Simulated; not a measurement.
# K2Cu4Se8Ta2, revPBE: a self-consistent calculation at fixed positions

Program: an electronic-structure code (development build), plane waves with its own PAW datasets. The cell is a slab in vacuum. It was generated, and needn't be a real material.

## Input

Lengths are in Å, energies in eV and positions fractional. Keys for the starting density, mixing and convergence are left out.

```yaml
crystal:
  lattice:
    - [5.656394, 0.0, 0.0]
    - [0.005549, -7.398, 0.0]
    - [0.0, 0.0, 19.009646]
  atoms:
    - { symbol: K, position: [0.878357, 0.731665, 0.450964] }
    - { symbol: K, position: [0.396283, 0.260656, 0.323624] }
    - { symbol: Cu, position: [0.704984, 0.989185, 0.146269] }
    - { symbol: Cu, position: [0.641748, 0.481766, 0.139988] }
    - { symbol: Se, position: [0.376383, 0.777057, 0.351706] }
    - { symbol: Se, position: [0.895423, 0.280274, 0.423137] }
    - { symbol: Ta, position: [0.633431, 0.755118, 0.250604] }
    - { symbol: Ta, position: [0.643178, 0.24912, 0.032226] }
    - { symbol: Se, position: [0.89533, 0.969849, 0.032281] }
    - { symbol: Se, position: [0.872762, 0.990354, 0.253983] }
    - { symbol: Se, position: [0.9201, 0.517607, 0.04176] }
    - { symbol: Se, position: [0.908267, 0.458937, 0.240745] }
    - { symbol: Cu, position: [0.149884, 0.741577, 0.243226] }
    - { symbol: Cu, position: [0.152328, 0.258514, 0.034705] }
    - { symbol: Se, position: [0.420182, 0.731964, 0.145274] }
    - { symbol: Se, position: [0.387742, 0.250903, 0.124598] }
kpoints:
  mp_grid: { grid: [3, 3, 1], shift: [0.0, 0.5, 0.0] }
magnetization:
  spin_polarized: false
scf:
  occupations: { method: fermi_dirac, width: 0.0166 }
  lower_state_search: "off"
hamiltonian:
  pseudopotentials: { kind: paw }
  xc: revpbe
basis:
  ecutwfc: 420
```

## Result

- Free energy: -93271.4530 eV per cell, -5829.4658 eV per atom (its zero depends on the PAW datasets)
- Energy extrapolated to zero smearing: -93271.4381 eV per cell
- Valence electrons: 248
- k-points at the start of the run: 5
- Spin: not polarised

Electrons near each atom are the smooth valence density's integral over a sphere (radii in Å: K 1.40, Cu 1.40, Se 1.40, Ta 1.40). The spheres may overlap, only waves up to 11 Å⁻¹ are summed, and the values aren't ionic charges.

| Atom | Electrons |
|---|---|
| K 1 | 7.78 |
| K 2 | 7.81 |
| Cu 3 | 18.76 |
| Cu 4 | 19.02 |
| Se 5 | 15.16 |
| Se 6 | 14.78 |
| Ta 7 | 11.59 |
| Ta 8 | 11.29 |
| Se 9 | 15.05 |
| Se 10 | 15.47 |
| Se 11 | 15.09 |
| Se 12 | 15.01 |
| Cu 13 | 18.69 |
| Cu 14 | 18.80 |
| Se 15 | 15.38 |
| Se 16 | 15.53 |

Long-wave Fourier components of the smooth valence density, as its integral over the cell times exp(-iG·r), in electrons:

| h k l | d, Å | Re | Im |
|---|---|---|---|
| 0 0 1 | 19.010 | 71.5 | -161 |
| 0 0 2 | 9.505 | -11.8 | -55.7 |
| 0 1 0 | 7.398 | -4.71 | 0.34 |
| 0 1 1 | 6.894 | 20.4 | -22.7 |
| 0 1 -1 | 6.894 | -23.4 | -27.0 |
| 0 0 3 | 6.337 | 0.92 | -34.0 |
| 0 1 2 | 5.838 | -14.1 | -47.0 |
| 0 1 -2 | 5.838 | 6.67 | -57.8 |
| 1 0 0 | 5.656 | 14.0 | 34.6 |
| 1 0 1 | 5.421 | 15.0 | 16.7 |
| 1 0 -1 | 5.421 | -23.0 | 7.37 |
| 1 0 2 | 4.861 | 41.0 | 27.1 |
| 1 0 -2 | 4.861 | 2.54 | -15.6 |
| 0 1 3 | 4.812 | -37.0 | -10.9 |

This state isn't known to be the ground state.
